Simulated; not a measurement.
# C4B2N2, r2SCAN: a self-consistent calculation at fixed positions

Program: an electronic-structure code (development build), plane waves with its own PAW datasets. The cell is a slab in vacuum. It was generated, and needn't be a real material.

## Input

Lengths are in Å, energies in eV and positions fractional. Keys for the starting density, mixing and convergence are left out.

```yaml
crystal:
  lattice:
    - [3.585139, 0.0, 0.0]
    - [-0.151922, 3.596147, 0.0]
    - [0.0, 0.0, 20.84738572]
  atoms:
    - { symbol: C, position: [0.275205, 0.477051, 0.43384477] }
    - { symbol: C, position: [0.71262, 0.487842, 0.52033214] }
    - { symbol: B, position: [0.748227, 0.034703, 0.43589512] }
    - { symbol: B, position: [0.256553, 0.96895, 0.5208615] }
    - { symbol: "N", position: [0.987972, 0.719561, 0.56615523] }
    - { symbol: "N", position: [0.9898, 0.219062, 0.46902152] }
    - { symbol: C, position: [0.492428, 0.275434, 0.56098301] }
    - { symbol: C, position: [0.494544, 0.717358, 0.47432792] }
kpoints:
  mp_grid: { grid: [5, 5, 1], shift: [0.0, 0.0, 0.0] }
magnetization:
  spin_polarized: false
scf:
  occupations: { method: fermi_dirac }
hamiltonian:
  pseudopotentials: { kind: paw }
  xc: r2scan
basis:
  ecutwfc: 500
```

## Result

- Free energy: -2077.6678 eV per cell, -259.7085 eV per atom (its zero depends on the PAW datasets)
- Energy extrapolated to zero smearing: -2077.6163 eV per cell
- Valence electrons: 32
- k-points at the start of the run: 13
- Spin: not polarised

Electrons near each atom are the smooth valence density's integral over a sphere (radii in Å: C 1.06, B 1.15, N 1.02). The spheres may overlap, only waves up to 11 Å⁻¹ are summed, and the values aren't ionic charges.

| Atom | Electrons |
|---|---|
| C 1 | 4.04 |
| C 2 | 4.58 |
| B 3 | 3.82 |
| B 4 | 3.80 |
| N 5 | 4.77 |
| N 6 | 5.48 |
| C 7 | 4.03 |
| C 8 | 4.74 |

Long-wave Fourier components of the smooth valence density, as the integral over the cell of the density times exp(-iG·r), in electrons:

| h k l | d, Å | Re | Im |
|---|---|---|---|
| 0 0 1 | 20.847 | -30.1 | 0.07 |
| 0 0 2 | 10.424 | 24.8 | -0.10 |
| 0 0 3 | 6.949 | -17.4 | 0.03 |
| 0 0 4 | 5.212 | 9.64 | 0.20 |
| 0 0 5 | 4.170 | -2.89 | -0.62 |
| 0 1 0 | 3.596 | -3.03 | -0.50 |
| 1 0 0 | 3.582 | 0.83 | 0.03 |
| 0 1 1 | 3.544 | 1.69 | 0.43 |
| 0 1 -1 | 3.544 | 3.88 | 0.63 |
| 1 0 1 | 3.530 | -1.36 | 0.24 |
| 1 0 -1 | 3.530 | -0.11 | -0.52 |
| 0 0 6 | 3.475 | -1.94 | 1.19 |
| 0 1 2 | 3.400 | -0.16 | -0.37 |
| 0 1 -2 | 3.400 | -4.08 | -0.83 |

This state isn't known to be the ground state.
